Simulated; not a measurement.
# Cl6O2Ti, a composed functional: a self-consistent calculation at fixed positions

Program: an electronic-structure code (development build), plane waves with its own PAW datasets. The cell is a known structure type with other elements put in, at an estimated volume. It was generated, and needn't be a real material.

## Input

Lengths are in Å, energies in eV and positions fractional. Keys for the starting density, mixing and convergence are left out.

```yaml
crystal:
  lattice:
    - [0.0, 4.5374, 4.5374]
    - [4.5374, 0.0, 4.5374]
    - [4.5374, 4.5374, 0.0]
  atoms:
    - { symbol: Cl, position: [0.76, 0.24, 0.24] }
    - { symbol: Cl, position: [0.24, 0.76, 0.24] }
    - { symbol: Cl, position: [0.24, 0.76, 0.76] }
    - { symbol: Cl, position: [0.76, 0.24, 0.76] }
    - { symbol: Cl, position: [0.24, 0.24, 0.76] }
    - { symbol: Cl, position: [0.76, 0.76, 0.24] }
    - { symbol: O, position: [0.25, 0.25, 0.25] }
    - { symbol: O, position: [0.75, 0.75, 0.75] }
    - { symbol: Ti, position: [0.0, 0.0, 0.0] }
kpoints:
  mp_grid: { grid: [4, 4, 4], shift: [0.0, 0.0, 0.0] }
magnetization:
  spin_polarized: false
scf:
  occupations: { method: fermi_dirac, width: 0.0872 }
  lower_state_search: "off"
hamiltonian:
  pseudopotentials: { kind: paw }
  xc: { exchange: { rpbe: 0.54, rpw86: 0.46 }, correlation: pbe }
basis:
  ecutwfc: 420
```

## Result

- Free energy: -10177.9331 eV per cell, -1130.8815 eV per atom (its zero depends on the PAW datasets)
- Energy extrapolated to zero smearing: -10177.6607 eV per cell
- Valence electrons: 66
- k-points at the start of the run: 8
- Spin: not polarised

Electrons near each atom are the smooth valence density's integral over a sphere (radii in Å: Cl 1.28, O 0.95, Ti 1.40). The spheres may overlap, only waves up to 11 Å⁻¹ are summed, and the values aren't ionic charges.

| Atom | Electrons |
|---|---|
| Cl 1 | 6.15 |
| Cl 2 | 6.15 |
| Cl 3 | 6.15 |
| Cl 4 | 6.15 |
| Cl 5 | 6.15 |
| Cl 6 | 6.15 |
| O 7 | 5.09 |
| O 8 | 5.09 |
| Ti 9 | 12.04 |

Long-wave Fourier components of the smooth valence density, as its integral over the cell times exp(-iG·r), in electrons:

| h k l | d, Å | Re | Im |
|---|---|---|---|
| 0 0 1 | 5.239 | 11.9 | 0.00 |
| 0 1 0 | 5.239 | 11.9 | 0.00 |
| 1 0 0 | 5.239 | 11.9 | 0.00 |
| 1 1 1 | 5.239 | 11.9 | 0.00 |
| 0 1 1 | 4.537 | 9.08 | 0.00 |
| 1 0 1 | 4.537 | 9.08 | 0.00 |
| 1 1 0 | 4.537 | 9.08 | 0.00 |
| 0 1 -1 | 3.208 | 9.09 | 0.00 |
| 1 0 -1 | 3.208 | 9.09 | 0.00 |
| 1 1 2 | 3.208 | 9.09 | 0.00 |
| 1 -1 0 | 3.208 | 9.09 | 0.00 |
| 1 2 1 | 3.208 | 9.09 | 0.00 |
| 2 1 1 | 3.208 | 9.09 | 0.00 |
| 0 1 2 | 2.736 | 6.31 | 0.00 |

This state isn't known to be the ground state.
